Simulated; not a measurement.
# Fe3W3P3, a composed functional: a self-consistent calculation at fixed positions

Program: an electronic-structure code (development build), plane waves with its own PAW datasets. The cell is a known structure type with other elements put in, then strained and with its atoms displaced. It was generated, and needn't be a real material.

## Input

Lengths are in Å, energies in eV and positions fractional. Keys for the starting density, mixing and convergence are left out.

```yaml
crystal:
  lattice:
    - [3.0546, 5.159088, -0.08654]
    - [-2.8927, 5.065615, 0.088869]
    - [-0.110854, 0.00085, 3.70903]
  atoms:
    - { symbol: Fe, position: [0.247143, 0.751093, 0.005444] }
    - { symbol: Fe, position: [0.748604, 0.004595, 0.992416] }
    - { symbol: Fe, position: [0.999963, 0.255577, 0.0015] }
    - { symbol: W, position: [0.590828, 0.401057, 0.497954] }
    - { symbol: W, position: [0.407293, 0.00506, 0.495145] }
    - { symbol: W, position: [0.999502, 0.580125, 0.502883] }
    - { symbol: P, position: [0.336584, 0.330595, 0.993068] }
    - { symbol: P, position: [0.659112, 0.67094, 0.991197] }
    - { symbol: P, position: [0.008618, 0.996504, 0.494164] }
kpoints:
  mp_grid: { grid: [2, 3, 3], shift: [0, 0, 0] }
magnetization:
  spin_polarized: false
scf:
  occupations: { method: fermi_dirac }
hamiltonian:
  pseudopotentials: { kind: paw }
  xc:
    exchange: pbe
    correlation: pbe
    exx: { coeff: 0.292, omega: 0.264 }
basis:
  ecutwfc: 420
```

## Result

The hybrid ran on the mesh above. Its free energy and density were then corrected to a 4×4×5 mesh, by adding the change that a PBE run showed between the two meshes.

- Free energy: -46861.3959 eV per cell, -5206.8218 eV per atom (its zero depends on the PAW datasets)
- Valence electrons: 105
- k-points at the start of the run: 10
- Spin: not polarised

Electrons near each atom are the smooth valence density's integral over a sphere (radii in Å: Fe 1.40, W 1.40, P 1.39). The spheres may overlap, only waves up to 11 Å⁻¹ are summed, and the values aren't ionic charges.

| Atom | Electrons |
|---|---|
| Fe 1 | 16.53 |
| Fe 2 | 16.50 |
| Fe 3 | 16.56 |
| W 4 | 12.57 |
| W 5 | 12.64 |
| W 6 | 12.54 |
| P 7 | 5.53 |
| P 8 | 5.42 |
| P 9 | 5.49 |

Long-wave Fourier components of the smooth valence density, as its integral over the cell times exp(-iG·r), in electrons:

| h k l | d, Å | Re | Im |
|---|---|---|---|
| 1 0 0 | 5.206 | 6.64 | -0.32 |
| 1 1 0 | 5.110 | 6.00 | 0.11 |
| 0 1 0 | 5.065 | 6.36 | -1.76 |
| 0 0 1 | 3.704 | 13.8 | -0.02 |
| 1 0 -1 | 3.094 | 14.1 | 0.01 |
| 0 1 1 | 3.066 | 13.0 | 0.77 |
| 1 1 1 | 3.002 | 12.3 | -0.45 |
| 1 1 -1 | 2.997 | 14.0 | 0.67 |
| 2 1 0 | 2.996 | -16.1 | -9.27 |
| 1 -1 0 | 2.969 | -16.8 | 8.18 |
| 1 0 1 | 2.948 | 11.8 | 0.24 |
| 0 1 -1 | 2.919 | 12.4 | 0.45 |
| 1 2 0 | 2.916 | -13.8 | 9.61 |
| 2 0 0 | 2.603 | 0.53 | -0.63 |

This state isn't known to be the ground state.
